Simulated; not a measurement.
# Hf2, r2SCAN: a self-consistent calculation at fixed positions

Program: an electronic-structure code (development build), plane waves with its own PAW datasets. The cell is strained, with displaced atoms. It was generated, and needn't be a real material.

## Input

Lengths are in Å, energies in eV and positions fractional. Keys for the starting density, mixing and convergence are left out.

```yaml
crystal:
  lattice:
    - [1.634985, 2.850467, 0.012268]
    - [-1.606008, 2.833738, 0.011434]
    - [0.001322, 0.021691, 5.179958]
  atoms:
    - { symbol: Hf, position: [0.310289, 0.418126, 0.27198] }
    - { symbol: Hf, position: [0.740967, 0.675338, 0.732407] }
kpoints:
  mp_grid: { grid: [6, 6, 4], shift: [0.0, 0.5, 0.0] }
magnetization:
  spin_polarized: false
scf:
  occupations: { method: fermi_dirac }
  lower_state_search: "off"
hamiltonian:
  pseudopotentials: { kind: paw }
  xc: r2scan
basis:
  ecutwfc: 500
```

## Result

- Free energy: -31465.9286 eV per cell, -15732.9643 eV per atom (its zero depends on the PAW datasets)
- Energy extrapolated to zero smearing: -31465.9001 eV per cell
- Valence electrons: 52
- k-points at the start of the run: 72
- Spin: not polarised

Electrons near each atom are the smooth valence density's integral over a sphere (radii in Å: Hf 1.40). The spheres may overlap, only waves up to 11 Å⁻¹ are summed, and the values aren't ionic charges.

| Atom | Electrons |
|---|---|
| Hf 1 | 23.91 |
| Hf 2 | 23.91 |

Long-wave Fourier components of the smooth valence density, as its integral over the cell times exp(-iG·r), in electrons:

| h k l | d, Å | Re | Im |
|---|---|---|---|
| 0 0 1 | 5.180 | -5.57 | 0.08 |
| 1 1 0 | 2.842 | -16.7 | 8.18 |
| 1 0 0 | 2.828 | -7.18 | 1.17 |
| 0 1 0 | 2.803 | -21.9 | 6.62 |
| 0 0 2 | 2.590 | -30.1 | 0.83 |
| 1 1 1 | 2.500 | 24.1 | -12.2 |
| 1 0 1 | 2.487 | -27.9 | 4.92 |
| 1 1 -1 | 2.483 | -20.5 | 9.65 |
| 1 0 -1 | 2.477 | 29.5 | -4.38 |
| 0 1 1 | 2.469 | -17.9 | 5.69 |
| 0 1 -1 | 2.461 | 23.0 | -6.61 |
| 1 1 2 | 1.922 | 7.06 | -3.69 |
| 1 0 2 | 1.914 | 10.2 | -1.95 |
| 1 1 -2 | 1.906 | 15.6 | -7.10 |

This state isn't known to be the ground state.
